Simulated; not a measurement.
# Rb4Cu4O4, PBE +U: a self-consistent calculation at fixed positions

Program: an electronic-structure code (development build), plane waves with its own PAW datasets. The cell is strained, with displaced atoms. It was generated, and needn't be a real material.

## Input

Lengths are in Å, energies in eV and positions fractional. Keys for the starting density, mixing and convergence are left out.

```yaml
crystal:
  lattice:
    - [0.013477, 0.111428, 5.718035]
    - [4.604024, -4.662022, 2.778431]
    - [4.592545, 4.66402, -2.756256]
  atoms:
    - { symbol: Rb, position: [0.251893, 0.173694, 0.215081] }
    - { symbol: Rb, position: [0.578722, 0.196749, 0.806034] }
    - { symbol: Rb, position: [0.259798, 0.812441, 0.818694] }
    - { symbol: Rb, position: [0.92616, 0.824127, 0.196814] }
    - { symbol: Cu, position: [0.918126, 0.215872, 0.507069] }
    - { symbol: Cu, position: [0.889037, 0.509816, 0.812229] }
    - { symbol: Cu, position: [0.594612, 0.776479, 0.468032] }
    - { symbol: Cu, position: [0.627893, 0.468682, 0.185515] }
    - { symbol: O, position: [0.822846, 0.163678, 0.195096] }
    - { symbol: O, position: [0.029223, 0.161589, 0.805517] }
    - { symbol: O, position: [0.738084, 0.848486, 0.794933] }
    - { symbol: O, position: [0.433881, 0.829486, 0.193028] }
kpoints:
  mp_grid: { grid: [4, 3, 3], shift: [0.0, 0.5, 0.0] }
magnetization:
  spin_polarized: true
scf:
  occupations: { method: fermi_dirac }
hamiltonian:
  pseudopotentials: { kind: paw }
  xc: pbe
  hubbard:
    projectors: all-electron-ortho-atomic
    sites: [{ species: Cu, l: d, u_eff: 3.63 }]
basis:
  ecutwfc: 420
```

## Result

- Free energy: -41833.5750 eV per cell, -3486.1313 eV per atom (its zero depends on the PAW datasets)
- Energy extrapolated to zero smearing: -41833.5747 eV per cell
- Valence electrons: 136
- k-points at the start of the run: 19
- Spin: collinear, with every site's spin moment under 0.01 μB

Electrons near each atom are the smooth valence density's integral over a sphere (radii in Å: Rb 1.40, Cu 1.40, O 0.95). The spheres may overlap, only waves up to 11 Å⁻¹ are summed, and the values aren't ionic charges.

| Atom | Electrons |
|---|---|
| Rb 1 | 7.64 |
| Rb 2 | 7.61 |
| Rb 3 | 7.59 |
| Rb 4 | 7.62 |
| Cu 5 | 18.43 |
| Cu 6 | 18.14 |
| Cu 7 | 18.60 |
| Cu 8 | 18.28 |
| O 9 | 5.60 |
| O 10 | 5.53 |
| O 11 | 5.50 |
| O 12 | 5.60 |

Long-wave Fourier components of the smooth valence density, as the integral over the cell of the density times exp(-iG·r), in electrons:

| h k l | d, Å | Re | Im |
|---|---|---|---|
| 0 0 1 | 6.586 | -4.05 | -3.03 |
| 0 1 0 | 6.584 | -4.18 | -2.38 |
| 1 0 0 | 4.974 | 3.98 | 41.5 |
| 1 1 0 | 4.864 | 3.25 | -45.0 |
| 1 0 -1 | 4.844 | -0.44 | -31.1 |
| 1 1 -1 | 4.806 | 7.28 | 35.0 |
| 0 1 -1 | 4.716 | -12.5 | 1.51 |
| 0 1 1 | 4.598 | -11.7 | -1.43 |
| 1 0 1 | 3.444 | 0.32 | 14.1 |
| 1 -1 0 | 3.436 | -0.49 | 8.73 |
| 1 1 1 | 3.384 | -1.25 | -3.10 |
| 1 -1 -1 | 3.369 | -3.52 | -14.1 |
| 1 2 -1 | 3.331 | 3.88 | 4.11 |
| 1 2 0 | 3.329 | -1.32 | -13.4 |

This state isn't known to be the ground state.
